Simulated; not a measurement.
# ScPb, r2SCAN: a self-consistent calculation at fixed positions

Program: an electronic-structure code (development build), plane waves with its own PAW datasets. The cell is a known structure type with other elements put in, at an estimated volume, with no exact symmetry. It was generated, and needn't be a real material.

## Input

Lengths are in Å, energies in eV and positions fractional. Keys for the starting density, mixing and convergence are left out.

```yaml
crystal:
  lattice:
    - [3.72935817, -0.00597759, -0.02696023]
    - [-0.00597759, 3.75975983, 0.07584671]
    - [-0.02696023, 0.07584671, 3.69369647]
  atoms:
    - { symbol: Sc, position: [0.505015, 0.507513, 0.538722] }
    - { symbol: Pb, position: [0.003414, 0.03839, 0.952061] }
kpoints:
  mp_grid: { grid: [5, 5, 5], shift: [0.5, 0.0, 0.0] }
magnetization:
  spin_polarized: false
scf:
  occupations: { method: cold, width: 0.2121 }
  lower_state_search: "off"
hamiltonian:
  pseudopotentials: { kind: paw }
  xc: r2scan
basis:
  ecutwfc: 500
```

## Result

- Free energy: -14061.9560 eV per cell, -7030.9780 eV per atom (its zero depends on the PAW datasets)
- Energy extrapolated to zero smearing: -14061.9518 eV per cell
- Valence electrons: 25
- k-points at the start of the run: 63
- Spin: not polarised

Electrons near each atom are the smooth valence density's integral over a sphere (radii in Å: Sc 1.40, Pb 1.40). The spheres may overlap, only waves up to 11 Å⁻¹ are summed, and the values aren't ionic charges.

| Atom | Electrons |
|---|---|
| Sc 1 | 9.37 |
| Pb 2 | 12.17 |

Long-wave Fourier components of the smooth valence density, as its integral over the cell times exp(-iG·r), in electrons:

| h k l | d, Å | Re | Im |
|---|---|---|---|
| 0 1 0 | 3.757 | 1.57 | -1.87 |
| 1 0 0 | 3.729 | 1.81 | 0.04 |
| 0 0 1 | 3.691 | 1.61 | 4.51 |
| 0 1 1 | 2.688 | 12.0 | -1.24 |
| 1 -1 0 | 2.650 | 11.9 | 1.50 |
| 1 1 0 | 2.643 | 11.8 | -2.11 |
| 1 0 -1 | 2.643 | 11.6 | -0.86 |
| 1 0 1 | 2.605 | 11.4 | 0.25 |
| 0 1 -1 | 2.581 | 10.7 | -2.14 |
| 1 -1 -1 | 2.194 | 0.47 | -1.58 |
| 1 1 1 | 2.168 | 0.51 | 1.62 |
| 1 1 -1 | 2.131 | -0.47 | -3.22 |
| 1 -1 1 | 2.114 | -0.34 | 3.28 |
| 0 2 0 | 1.879 | 7.08 | -2.10 |

This state isn't known to be the ground state.
